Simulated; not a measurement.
# CaH2S2, r2SCAN: a self-consistent calculation at fixed positions

Program: an electronic-structure code (development build), plane waves with its own PAW datasets. The system is an isolated atom, molecule or cluster in a periodic box.

## Input

Lengths are in Å, energies in eV and positions fractional. Keys for the starting density, mixing and convergence are left out.

```yaml
crystal:
  lattice:
    - [10.59797, 0.0, 0.0]
    - [0.0, 10.59797, 0.0]
    - [0.0, 0.0, 10.59797]
  atoms:
    - { symbol: Ca, position: [0.5, 0.5, 0.5] }
    - { symbol: H, position: [0.608037903, 0.608037903, 0.608037903] }
    - { symbol: H, position: [0.608037903, 0.391962097, 0.391962097] }
    - { symbol: S, position: [0.365670917, 0.634329083, 0.365670917] }
    - { symbol: S, position: [0.365670917, 0.365670917, 0.634329083] }
kpoints:
  mp_grid: { grid: [1, 1, 1], shift: [0.0, 0.0, 0.0] }
magnetization:
  spin_polarized: false
scf:
  occupations: { method: fermi_dirac, width: 0.0505 }
  lower_state_search: "off"
hamiltonian:
  pseudopotentials: { kind: paw }
  xc: r2scan
basis:
  ecutwfc: 500
```

## Result

- Free energy: -3656.9698 eV per cell, -731.3940 eV per atom (its zero depends on the PAW datasets)
- Energy extrapolated to zero smearing: -3656.8176 eV per cell
- Valence electrons: 24
- k-points at the start of the run: 1
- Spin: not polarised

Electrons near each atom are the smooth valence density's integral over a sphere (radii in Å: Ca 1.40, H 0.66, S 1.32). The spheres may overlap, only waves up to 11 Å⁻¹ are summed, and the values aren't ionic charges.

| Atom | Electrons |
|---|---|
| Ca 1 | 8.70 |
| H 2 | 0.55 |
| H 3 | 0.55 |
| S 4 | 4.94 |
| S 5 | 4.94 |

Long-wave Fourier components of the smooth valence density, as its integral over the cell times exp(-iG·r), in electrons:

| h k l | d, Å | Re | Im |
|---|---|---|---|
| 0 0 1 | 10.598 | -18.2 | 0.00 |
| 0 1 0 | 10.598 | -18.2 | 0.00 |
| 1 0 0 | 10.598 | -18.2 | -7.24 |
| 0 1 1 | 7.494 | 19.6 | 0.00 |
| 0 1 -1 | 7.494 | 9.36 | 0.00 |
| 1 0 1 | 7.494 | 14.5 | 4.31 |
| 1 0 -1 | 7.494 | 14.5 | 4.31 |
| 1 1 0 | 7.494 | 14.5 | 4.31 |
| 1 -1 0 | 7.494 | 14.5 | 4.31 |
| 1 1 1 | 6.119 | -15.0 | -7.21 |
| 1 1 -1 | 6.119 | -8.94 | 2.11 |
| 1 -1 1 | 6.119 | -8.94 | 2.11 |
| 1 -1 -1 | 6.119 | -15.0 | -7.21 |
| 0 0 2 | 5.299 | 7.13 | 0.00 |

This state isn't known to be the ground state.
